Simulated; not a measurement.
# H8Ba4, a composed functional: a self-consistent calculation at fixed positions

Program: an electronic-structure code (development build), plane waves with its own PAW datasets. The cell is a slab in vacuum. It was generated, and needn't be a real material.

## Input

Lengths are in Å, energies in eV and positions fractional. Keys for the starting density, mixing and convergence are left out.

```yaml
crystal:
  lattice:
    - [4.392301, 0.0, 0.0]
    - [0.221417, -6.859221, 0.0]
    - [0.0, 0.0, 18.049418]
  atoms:
    - { symbol: H, position: [0.235986, 0.052682, 0.188812] }
    - { symbol: H, position: [0.717255, 0.438906, 0.405851] }
    - { symbol: H, position: [0.211054, 0.553123, 0.255941] }
    - { symbol: H, position: [0.744587, 0.961768, 0.034331] }
    - { symbol: Ba, position: [0.239942, 0.263798, 0.055586] }
    - { symbol: Ba, position: [0.685238, 0.22649, 0.284538] }
    - { symbol: Ba, position: [0.224702, 0.760827, 0.373056] }
    - { symbol: Ba, position: [0.729006, 0.739392, 0.158155] }
    - { symbol: H, position: [0.251506, 0.659156, 0.06238] }
    - { symbol: H, position: [0.726502, 0.84386, 0.293552] }
    - { symbol: H, position: [0.218374, 0.136269, 0.361195] }
    - { symbol: H, position: [0.735763, 0.335885, 0.145515] }
kpoints:
  mp_grid: { grid: [4, 3, 1], shift: [0.0, 0.5, 0.0] }
magnetization:
  spin_polarized: false
scf:
  occupations: { method: gaussian, width: 0.0119 }
  lower_state_search: "off"
hamiltonian:
  pseudopotentials: { kind: paw }
  xc: { exchange: { slater: 0.66, rpbe: 0.34 }, correlation: lyp }
basis:
  ecutwfc: 420
```

## Result

- Free energy: -23298.5627 eV per cell, -1941.5469 eV per atom (its zero depends on the PAW datasets)
- Energy extrapolated to zero smearing: -23298.5627 eV per cell
- Valence electrons: 48
- k-points at the start of the run: 7
- Spin: not polarised

Electrons near each atom are the smooth valence density's integral over a sphere (radii in Å: H 0.66, Ba 1.40). The spheres may overlap, only waves up to 11 Å⁻¹ are summed, and the values aren't ionic charges.

| Atom | Electrons |
|---|---|
| H 1 | 0.57 |
| H 2 | 0.56 |
| H 3 | 0.59 |
| H 4 | 0.56 |
| Ba 5 | 7.28 |
| Ba 6 | 7.33 |
| Ba 7 | 7.31 |
| Ba 8 | 7.31 |
| H 9 | 0.58 |
| H 10 | 0.63 |
| H 11 | 0.61 |
| H 12 | 0.61 |

Long-wave Fourier components of the smooth valence density, as its integral over the cell times exp(-iG·r), in electrons:

| h k l | d, Å | Re | Im |
|---|---|---|---|
| 0 0 1 | 18.049 | 6.62 | -33.4 |
| 0 0 2 | 9.025 | -5.98 | -1.51 |
| 0 1 0 | 6.859 | 0.69 | 0.00 |
| 0 1 1 | 6.412 | 0.96 | -5.94 |
| 0 1 -1 | 6.412 | -1.90 | -4.33 |
| 0 0 3 | 6.016 | 7.57 | -8.10 |
| 0 1 2 | 5.461 | -3.07 | -0.25 |
| 0 1 -2 | 5.461 | 0.56 | -3.24 |
| 0 1 3 | 4.523 | 5.39 | -4.61 |
| 0 1 -3 | 4.523 | -1.40 | -7.76 |
| 0 0 4 | 4.512 | -5.47 | -7.28 |
| 1 0 0 | 4.390 | -1.73 | -0.32 |
| 1 0 1 | 4.266 | 3.03 | 2.30 |
| 1 0 -1 | 4.266 | -3.45 | -1.44 |

This state isn't known to be the ground state.
